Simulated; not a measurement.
# HoO4H4, r2SCAN: a self-consistent calculation at fixed positions

Program: an electronic-structure code (development build), plane waves with its own PAW datasets. The system is an isolated atom, molecule or cluster in a periodic box.

## Input

Lengths are in Å, energies in eV and positions fractional. Keys for the starting density, mixing and convergence are left out.

```yaml
crystal:
  lattice:
    - [12.036932, 0.0, 0.0]
    - [0.0, 12.036932, 0.0]
    - [0.0, 0.0, 12.036932]
  atoms:
    - { symbol: Ho, position: [0.5, 0.5, 0.5], spin: 4 }
    - { symbol: O, position: [0.615215391, 0.615215391, 0.615215391] }
    - { symbol: H, position: [0.60503465, 0.60503465, 0.694573704] }
    - { symbol: O, position: [0.615215391, 0.384784609, 0.384784609] }
    - { symbol: H, position: [0.664727352, 0.335272648, 0.424811701] }
    - { symbol: O, position: [0.384784609, 0.615215391, 0.384784609] }
    - { symbol: H, position: [0.335272648, 0.664727352, 0.424811701] }
    - { symbol: O, position: [0.384784609, 0.384784609, 0.615215391] }
    - { symbol: H, position: [0.39496535, 0.39496535, 0.694573704] }
kpoints:
  mp_grid: { grid: [1, 1, 1], shift: [0.0, 0.0, 0.0] }
magnetization:
  spin_polarized: true
scf:
  occupations: { method: fermi_dirac, width: 0.067 }
hamiltonian:
  pseudopotentials: { kind: paw }
  xc: r2scan
total_charge: 1
basis:
  ecutwfc: 500
```

## Result

- Free energy: -13661.7117 eV per cell, -1517.9680 eV per atom (its zero depends on the PAW datasets)
- Energy extrapolated to zero smearing: -13661.6563 eV per cell
- Valence electrons: 48
- k-points at the start of the run: 1 (the crystal's symmetry wasn't imposed)
- Spin: collinear
- Total spin moment of the cell: about 6.0 μB

Electrons near each atom are the smooth valence density's integral over a sphere (radii in Å: Ho 1.40, O 0.95, H 0.66). The spheres may overlap, only waves up to 11 Å⁻¹ are summed, and the values aren't ionic charges. The spin moments are the program's own, from other spheres that don't overlap.

| Atom | Electrons | Spin moment, μB |
|---|---|---|
| Ho 1 | 18.48 | 3.92 |
| O 2 | 5.66 | 0.16 |
| H 3 | 1.03 | 0.00 |
| O 4 | 5.64 | 0.19 |
| H 5 | 1.03 | 0.00 |
| O 6 | 5.64 | 0.19 |
| H 7 | 1.03 | 0.00 |
| O 8 | 5.66 | 0.16 |
| H 9 | 1.03 | 0.00 |

Long-wave Fourier components of the smooth valence density, as its integral over the cell times exp(-iG·r), in electrons:

| h k l | d, Å | Re | Im |
|---|---|---|---|
| 0 0 1 | 12.037 | -39.5 | 0.76 |
| 0 1 0 | 12.037 | -39.6 | 0.00 |
| 1 0 0 | 12.037 | -39.6 | 0.00 |
| 0 1 1 | 8.511 | 33.3 | -0.74 |
| 0 1 -1 | 8.511 | 33.3 | 0.74 |
| 1 0 1 | 8.511 | 33.3 | -0.74 |
| 1 0 -1 | 8.511 | 33.3 | 0.74 |
| 1 1 0 | 8.511 | 33.9 | 0.00 |
| 1 -1 0 | 8.511 | 33.1 | 0.00 |
| 1 1 1 | 6.949 | -29.4 | -7.17 |
| 1 1 -1 | 6.949 | -29.4 | 7.17 |
| 1 -1 1 | 6.949 | -28.2 | 8.49 |
| 1 -1 -1 | 6.949 | -28.2 | -8.49 |
| 0 0 2 | 6.019 | 20.3 | -0.08 |

This state isn't known to be the ground state.
